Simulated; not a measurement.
# AsAuHf, a composed functional: a self-consistent calculation at fixed positions

Program: an electronic-structure code (development build), plane waves with its own PAW datasets. The cell is a known structure type with other elements put in, at an estimated volume. It was generated, and needn't be a real material.

## Input

Lengths are in Å, energies in eV and positions fractional. Keys for the starting density, mixing and convergence are left out.

```yaml
crystal:
  lattice:
    - [1.99754, 3.45984, 0.0]
    - [-1.99754, 3.45984, 0.0]
    - [0.0, 0.0, 6.477939]
  atoms:
    - { symbol: As, position: [0.3333, 0.3334, 0.226] }
    - { symbol: Au, position: [0.3333, 0.3334, 0.631] }
    - { symbol: Hf, position: [0.0, 0.0, 0.0] }
kpoints:
  mp_grid: { grid: [5, 5, 3], shift: [0.0, 0.0, 0.0] }
magnetization:
  spin_polarized: false
scf:
  occupations: { method: tetrahedron }
  lower_state_search: "off"
hamiltonian:
  pseudopotentials: { kind: paw }
  xc: { exchange: rpw86, correlation: pbe }
basis:
  ecutwfc: 420
```

## Result

- Free energy: -33910.6809 eV per cell, -11303.5603 eV per atom (its zero depends on the PAW datasets)
- Valence electrons: 60
- k-points at the start of the run: 24
- Spin: not polarised

Electrons near each atom are the smooth valence density's integral over a sphere (radii in Å: As 1.40, Au 1.40, Hf 1.40). The spheres may overlap, only waves up to 11 Å⁻¹ are summed, and the values aren't ionic charges.

| Atom | Electrons |
|---|---|
| As 1 | 14.15 |
| Au 2 | 17.66 |
| Hf 3 | 23.68 |

Long-wave Fourier components of the smooth valence density, as its integral over the cell times exp(-iG·r), in electrons:

| h k l | d, Å | Re | Im |
|---|---|---|---|
| 0 0 1 | 6.478 | 13.8 | -1.00 |
| 0 1 0 | 3.460 | 6.71 | -20.9 |
| 1 1 0 | 3.460 | 6.72 | 20.9 |
| 1 0 0 | 3.460 | 6.72 | -20.9 |
| 0 0 2 | 3.239 | 7.00 | -15.8 |
| 0 1 1 | 3.052 | 19.6 | 6.17 |
| 0 1 -1 | 3.052 | 21.8 | 4.91 |
| 1 1 1 | 3.052 | 21.8 | -4.91 |
| 1 1 -1 | 3.052 | 19.5 | -6.17 |
| 1 0 1 | 3.052 | 19.5 | 6.17 |
| 1 0 -1 | 3.052 | 21.8 | 4.91 |
| 0 1 2 | 2.365 | 8.86 | 13.2 |
| 0 1 -2 | 2.365 | 28.8 | 1.72 |
| 1 0 2 | 2.365 | 8.85 | 13.2 |

This state isn't known to be the ground state.
